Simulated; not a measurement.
# Ge2Rh2Tb, PBE +U: a self-consistent calculation at fixed positions

Program: an electronic-structure code (development build), plane waves with its own PAW datasets. The cell matches entry 1538021 of the Crystallography Open Database, at 1.020 times its volume per atom.

## Input

Lengths are in Å, energies in eV and positions fractional. Keys for the starting density, mixing and convergence are left out.

```yaml
crystal:
  lattice:
    - [-2.072722, 2.072722, 5.17425501]
    - [2.072722, -2.072722, 5.17425501]
    - [2.072722, 2.072722, -5.17425501]
  atoms:
    - { symbol: Ge, position: [0.38, 0.38, 0.0], spin: 0.0 }
    - { symbol: Ge, position: [0.62, 0.62, 0.0], spin: 0.0 }
    - { symbol: Rh, position: [0.75, 0.25, 0.5], spin: 1.0 }
    - { symbol: Rh, position: [0.25, 0.75, 0.5], spin: 1.0 }
    - { symbol: Tb, position: [0.0, 0.0, 0.0], spin: 6.0 }
kpoints:
  mp_grid: { grid: [5, 5, 6], shift: [0.5, 0.5, 0.5] }
magnetization:
  spin_polarized: true
scf:
  occupations: { method: fermi_dirac, width: 0.0987 }
hamiltonian:
  pseudopotentials: { kind: paw }
  xc: pbe
  hubbard:
    projectors: all-electron-ortho-atomic
    sites: [{ species: Tb, l: f, u_eff: 5.68 }]
basis:
  ecutwfc: 420
```

## Result

- Free energy: -31343.4861 eV per cell, -6268.6972 eV per atom (its zero depends on the PAW datasets)
- Energy extrapolated to zero smearing: -31343.4419 eV per cell
- Valence electrons: 81
- k-points at the start of the run: 75 (the crystal's symmetry wasn't imposed)
- Spin: collinear
- Total spin moment of the cell: about 6.2 μB

Electrons near each atom are the smooth valence density's integral over a sphere (radii in Å: Ge 1.40, Rh 1.40, Tb 1.40). The spheres may overlap, only waves up to 11 Å⁻¹ are summed, and the values aren't ionic charges. The spin moments are the program's own, from other spheres that don't overlap.

| Atom | Electrons | Spin moment, μB |
|---|---|---|
| Ge 1 | 13.42 | -0.01 |
| Ge 2 | 13.42 | -0.01 |
| Rh 3 | 16.47 | 0.01 |
| Rh 4 | 16.47 | 0.01 |
| Tb 5 | 16.69 | 6.10 |

Eigenvalues of the Hubbard occupation matrices (spin up; spin down):

- Tb 5 4f: 1.00 1.00 1.00 1.00 1.00 1.00 1.00; 0.00 0.00 0.00 0.00 0.01 0.01 1.00

Long-wave Fourier components of the smooth valence density, as its integral over the cell times exp(-iG·r), in electrons:

| h k l | d, Å | Re | Im |
|---|---|---|---|
| 1 1 -1 | 5.174 | -11.8 | 0.00 |
| 0 1 0 | 3.848 | -2.43 | 0.00 |
| 0 1 -1 | 3.848 | -2.43 | 0.00 |
| 1 0 0 | 3.848 | -2.43 | 0.00 |
| 1 0 -1 | 3.848 | -2.43 | 0.00 |
| 0 0 1 | 2.931 | 9.24 | 0.00 |
| 1 -1 0 | 2.931 | 9.24 | 0.00 |
| 1 2 -2 | 2.652 | 21.7 | 0.00 |
| 1 2 -1 | 2.652 | 21.7 | 0.00 |
| 2 1 -2 | 2.652 | 21.7 | 0.00 |
| 2 1 -1 | 2.652 | 21.7 | 0.00 |
| 2 2 -2 | 2.587 | 11.0 | 0.00 |
| 0 2 -1 | 2.550 | 29.3 | 0.00 |
| 1 1 0 | 2.550 | 29.3 | 0.00 |

This state isn't known to be the ground state. An open f shell has many self-consistent states, and a run often ends in a higher one.
